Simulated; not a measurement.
# Nb3Mn3Ge3, PBE: a self-consistent calculation at fixed positions

Program: an electronic-structure code (development build), plane waves with its own PAW datasets. The cell is disordered. It was generated, and needn't be a real material.

## Input

Lengths are in Å, energies in eV and positions fractional. Keys for the starting density, mixing and convergence are left out.

```yaml
crystal:
  lattice:
    - [5.384561, 0.081485, -0.100463]
    - [0.836506, 5.388244, 0.660146]
    - [-0.057075, -0.547462, 5.051495]
  atoms:
    - { symbol: Nb, position: [0.989519, 0.836637, 0.321643] }
    - { symbol: Nb, position: [0.63259, 0.074754, 0.948195] }
    - { symbol: Nb, position: [0.19657, 0.885568, 0.828433] }
    - { symbol: Mn, position: [0.802836, 0.440217, 0.183083] }
    - { symbol: Mn, position: [0.246098, 0.209989, 0.260127] }
    - { symbol: Mn, position: [0.812049, 0.641577, 0.741391] }
    - { symbol: Ge, position: [0.888636, 0.226196, 0.591698] }
    - { symbol: Ge, position: [0.439782, 0.463182, 0.565138] }
    - { symbol: Ge, position: [0.462951, 0.771217, 0.255834] }
kpoints:
  mp_grid: { grid: [4, 4, 4], shift: [0.5, 0.5, 0.5] }
magnetization:
  spin_polarized: false
scf:
  occupations: { method: fermi_dirac }
  lower_state_search: "off"
hamiltonian:
  pseudopotentials: { kind: paw }
  xc: pbe
basis:
  ecutwfc: 420
```

## Result

- Free energy: -38232.9862 eV per cell, -4248.1096 eV per atom (its zero depends on the PAW datasets)
- Energy extrapolated to zero smearing: -38232.7785 eV per cell
- Valence electrons: 126
- k-points at the start of the run: 32
- Spin: not polarised

Electrons near each atom are the smooth valence density's integral over a sphere (radii in Å: Nb 1.40, Mn 1.40, Ge 1.40). The spheres may overlap, only waves up to 11 Å⁻¹ are summed, and the values aren't ionic charges.

| Atom | Electrons |
|---|---|
| Nb 1 | 11.62 |
| Nb 2 | 11.57 |
| Nb 3 | 11.50 |
| Mn 4 | 14.76 |
| Mn 5 | 14.62 |
| Mn 6 | 14.68 |
| Ge 7 | 13.51 |
| Ge 8 | 13.21 |
| Ge 9 | 13.50 |

Long-wave Fourier components of the smooth valence density, as its integral over the cell times exp(-iG·r), in electrons:

| h k l | d, Å | Re | Im |
|---|---|---|---|
| 0 1 0 | 5.417 | -3.23 | 0.89 |
| 1 0 0 | 5.309 | 2.64 | 10.6 |
| 0 0 1 | 5.078 | -7.75 | -9.55 |
| 1 1 0 | 4.150 | 5.49 | -19.0 |
| 0 1 1 | 3.737 | 8.16 | 4.18 |
| 1 0 -1 | 3.733 | 7.92 | -0.36 |
| 0 1 -1 | 3.673 | 16.1 | 6.35 |
| 1 0 1 | 3.609 | -15.1 | 9.25 |
| 1 -1 0 | 3.513 | 4.45 | -12.0 |
| 1 1 -1 | 3.234 | -1.11 | -9.20 |
| 1 1 1 | 3.193 | -24.4 | 6.58 |
| 1 -1 -1 | 2.936 | -19.8 | -7.25 |
| 1 -1 1 | 2.844 | -13.1 | -10.9 |
| 0 2 0 | 2.708 | -11.1 | 2.68 |

This state isn't known to be the ground state.
